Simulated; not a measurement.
# Lu2I2O2, r2SCAN: a self-consistent calculation at fixed positions

Program: an electronic-structure code (development build), plane waves with its own PAW datasets. The cell is a slab in vacuum. It was generated, and needn't be a real material.

## Input

Lengths are in Å, energies in eV and positions fractional. Keys for the starting density, mixing and convergence are left out.

```yaml
crystal:
  lattice:
    - [9.413436, 0.0, 0.0]
    - [0.08887, -3.902999, 0.0]
    - [0.0, 0.0, 19.1589269]
  atoms:
    - { symbol: Lu, position: [0.371517, 0.721178, 0.44365742] }
    - { symbol: Lu, position: [0.64445, 0.234484, 0.55634258] }
    - { symbol: I, position: [0.177819, 0.252422, 0.55325023] }
    - { symbol: I, position: [0.823103, 0.705418, 0.4443349] }
    - { symbol: O, position: [0.517945, 0.23565, 0.45573886] }
    - { symbol: O, position: [0.51639, 0.75902, 0.54843524] }
kpoints:
  mp_grid: { grid: [2, 5, 1], shift: [0.5, 0.5, 0.0] }
magnetization:
  spin_polarized: false
scf:
  occupations: { method: gaussian, width: 0.0938 }
  lower_state_search: "off"
hamiltonian:
  pseudopotentials: { kind: paw }
  xc: r2scan
efield:
  axis: 3
  dipole_correction: true
basis:
  ecutwfc: 500
```

## Result

- Free energy: -45684.9970 eV per cell, -7614.1662 eV per atom (its zero depends on the PAW datasets)
- Energy extrapolated to zero smearing: -45684.9970 eV per cell
- Valence electrons: 96
- k-points at the start of the run: 5
- Spin: not polarised

Electrons near each atom are the smooth valence density's integral over a sphere (radii in Å: Lu 1.40, I 1.40, O 0.95). The spheres may overlap, only waves up to 11 Å⁻¹ are summed, and the values aren't ionic charges.

| Atom | Electrons |
|---|---|
| Lu 1 | 22.58 |
| Lu 2 | 22.71 |
| I 3 | 15.06 |
| I 4 | 15.08 |
| O 5 | 5.58 |
| O 6 | 5.60 |

Long-wave Fourier components of the smooth valence density, as the integral over the cell of the density times exp(-iG·r), in electrons:

| h k l | d, Å | Re | Im |
|---|---|---|---|
| 0 0 1 | 19.159 | -89.4 | -0.08 |
| 0 0 2 | 9.579 | 71.2 | 0.11 |
| 1 0 0 | 9.411 | -28.4 | 2.84 |
| 1 0 1 | 8.447 | 24.5 | -2.32 |
| 1 0 -1 | 8.447 | 28.8 | -2.86 |
| 1 0 2 | 6.713 | -17.4 | 1.35 |
| 1 0 -2 | 6.713 | -26.0 | 2.46 |
| 0 0 3 | 6.386 | -45.2 | -0.05 |
| 1 0 3 | 5.284 | 8.30 | -0.11 |
| 1 0 -3 | 5.284 | 20.6 | -1.79 |
| 0 0 4 | 4.790 | 16.7 | -0.07 |
| 2 0 0 | 4.705 | -11.3 | -1.74 |
| 2 0 1 | 4.570 | 31.2 | 0.53 |
| 2 0 -1 | 4.570 | -10.5 | 2.89 |

This state isn't known to be the ground state.
